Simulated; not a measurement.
# RbO3Rh, r2SCAN with spin-orbit coupling: a self-consistent calculation at fixed positions

Program: an electronic-structure code (development build), plane waves with its own PAW datasets. The cell is a known structure type with other elements put in, then strained and with its atoms displaced. It was generated, and needn't be a real material.

## Input

Lengths are in Å, energies in eV and positions fractional. Keys for the starting density, mixing and convergence are left out.

```yaml
crystal:
  lattice:
    - [4.243875, -0.003987, 0.011082]
    - [-0.003987, 4.27658, -0.023054]
    - [0.011082, -0.023054, 4.233392]
  atoms:
    - { symbol: Rb, position: [0.538491, 0.52204, 0.485184] }
    - { symbol: O, position: [0.474971, 0.004245, 0.99699] }
    - { symbol: O, position: [0.99983, 0.514319, 0.005192] }
    - { symbol: O, position: [0.015958, 0.031198, 0.480697] }
    - { symbol: Rh, position: [0.022882, 0.008723, 0.024912], spin: 1, spin_axis: [1.0, -0.00094, 0.00261] }
kpoints:
  mp_grid: { grid: [4, 4, 4], shift: [0.5, 0.5, 0.5] }
magnetization:
  noncollinear: true
  spin_orbit: true
scf:
  occupations: { method: fermi_dirac }
hamiltonian:
  pseudopotentials: { kind: paw_fr }
  xc: r2scan
basis:
  ecutwfc: 500
```

## Result

- Free energy: -11383.8906 eV per cell, -2276.7781 eV per atom (its zero depends on the PAW datasets)
- Energy extrapolated to zero smearing: -11383.8513 eV per cell
- Valence electrons: 44
- k-points at the start of the run: 64
- Spin: spinor wavefunctions
- Total spin moment of the cell: about (2.4, 0.0, 0.0) μB

Electrons near each atom are the smooth valence density's integral over a sphere (radii in Å: Rb 1.40, O 0.95, Rh 1.40). The spheres may overlap, only waves up to 11 Å⁻¹ are summed, and the values aren't ionic charges. The spin moments are the program's own, under a smooth weight round each atom that overlaps its neighbours', so an atom can show some of a neighbour's spin and they needn't add up to the total.

| Atom | Electrons | Spin moment (x, y, z), μB |
|---|---|---|
| Rb 1 | 7.50 | 0.01, 0.00, 0.00 |
| O 2 | 5.53 | 0.46, 0.00, 0.00 |
| O 3 | 5.49 | 0.42, 0.00, 0.00 |
| O 4 | 5.53 | 0.47, 0.00, 0.00 |
| Rh 5 | 16.13 | 1.03, 0.00, 0.00 |

Long-wave Fourier components of the smooth valence density, as its integral over the cell times exp(-iG·r), in electrons:

| h k l | d, Å | Re | Im |
|---|---|---|---|
| 0 1 0 | 4.276 | 12.2 | -0.57 |
| 1 0 0 | 4.244 | 12.3 | -1.79 |
| 0 0 1 | 4.233 | 12.1 | -3.27 |
| 0 1 -1 | 3.025 | 10.3 | 1.59 |
| 1 -1 0 | 3.015 | 10.2 | -2.20 |
| 1 1 0 | 3.010 | 9.50 | -5.12 |
| 1 0 1 | 3.005 | 9.72 | -4.78 |
| 0 1 1 | 2.992 | 9.89 | -1.55 |
| 1 0 -1 | 2.989 | 10.0 | -0.71 |
| 1 -1 1 | 2.469 | -5.81 | -3.98 |
| 1 1 -1 | 2.457 | -4.99 | 2.35 |
| 1 1 1 | 2.448 | -5.95 | -1.67 |
| 1 -1 -1 | 2.443 | -5.51 | 0.18 |
| 0 2 0 | 2.138 | 18.8 | -3.39 |

This state isn't known to be the ground state.
